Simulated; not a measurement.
# Nd2Ni2Mg10, PBE: a self-consistent calculation at fixed positions

Program: an electronic-structure code (development build), plane waves with its own PAW datasets. The cell is strained, with displaced atoms. It was generated, and needn't be a real material.

## Input

Lengths are in Å, energies in eV and positions fractional. Keys for the starting density, mixing and convergence are left out.

```yaml
crystal:
  lattice:
    - [4.470126, 0.052315, 0.016818]
    - [2.176775, -5.105079, 0.036272]
    - [-0.051752, 0.076954, -13.907848]
  atoms:
    - { symbol: Nd, position: [0.613702, 0.778116, 0.747648] }
    - { symbol: Nd, position: [0.368298, 0.224622, 0.233399] }
    - { symbol: Ni, position: [0.281948, 0.379098, 0.748505] }
    - { symbol: Ni, position: [0.731802, 0.611027, 0.25776] }
    - { symbol: Mg, position: [0.912924, 0.171319, 0.867189] }
    - { symbol: Mg, position: [0.124981, 0.796136, 0.350671] }
    - { symbol: Mg, position: [0.073364, 0.809779, 0.117375] }
    - { symbol: Mg, position: [0.8783, 0.206269, 0.648228] }
    - { symbol: Mg, position: [0.157621, 0.626872, 0.922167] }
    - { symbol: Mg, position: [0.75361, 0.425048, 0.423492] }
    - { symbol: Mg, position: [0.782846, 0.417892, 0.081306] }
    - { symbol: Mg, position: [0.192088, 0.581179, 0.579699] }
    - { symbol: Mg, position: [0.503805, 0.025393, 0.980313] }
    - { symbol: Mg, position: [0.511276, 0.987523, 0.499793] }
kpoints:
  mp_grid: { grid: [4, 4, 2], shift: [0.0, 0.0, 0.0] }
magnetization:
  spin_polarized: false
scf:
  occupations: { method: fermi_dirac }
  lower_state_search: "off"
hamiltonian:
  pseudopotentials: { kind: paw }
  xc: pbe
basis:
  ecutwfc: 420
```

## Result

- Free energy: -45577.3196 eV per cell, -3255.5228 eV per atom (its zero depends on the PAW datasets)
- Energy extrapolated to zero smearing: -45576.5922 eV per cell
- Valence electrons: 164
- k-points at the start of the run: 20
- Spin: not polarised

Electrons near each atom are the smooth valence density's integral over a sphere (radii in Å: Nd 1.40, Ni 1.38, Mg 1.40). The spheres may overlap, only waves up to 11 Å⁻¹ are summed, and the values aren't ionic charges.

| Atom | Electrons |
|---|---|
| Nd 1 | 11.52 |
| Nd 2 | 11.51 |
| Ni 3 | 17.45 |
| Ni 4 | 17.47 |
| Mg 5 | 8.97 |
| Mg 6 | 8.92 |
| Mg 7 | 8.92 |
| Mg 8 | 8.95 |
| Mg 9 | 8.97 |
| Mg 10 | 8.94 |
| Mg 11 | 8.96 |
| Mg 12 | 8.95 |
| Mg 13 | 8.94 |
| Mg 14 | 8.83 |

Long-wave Fourier components of the smooth valence density, as its integral over the cell times exp(-iG·r), in electrons:

| h k l | d, Å | Re | Im |
|---|---|---|---|
| 0 0 1 | 13.907 | 2.20 | 1.90 |
| 0 0 2 | 6.954 | -24.7 | 0.33 |
| 0 1 0 | 5.130 | -20.5 | 1.15 |
| 0 1 -1 | 4.830 | -12.6 | -4.64 |
| 0 1 1 | 4.796 | 21.5 | 2.23 |
| 0 0 3 | 4.636 | 3.23 | 0.82 |
| 0 1 -2 | 4.150 | 24.3 | -0.54 |
| 1 0 0 | 4.132 | 1.04 | 2.45 |
| 0 1 2 | 4.106 | 15.1 | 5.52 |
| 1 1 0 | 4.063 | -11.1 | 2.93 |
| 1 0 -1 | 3.964 | -12.5 | -0.98 |
| 1 0 1 | 3.958 | 23.2 | -1.28 |
| 1 1 -1 | 3.912 | 17.5 | 4.35 |
| 1 1 1 | 3.888 | -16.9 | 3.04 |

This state isn't known to be the ground state.
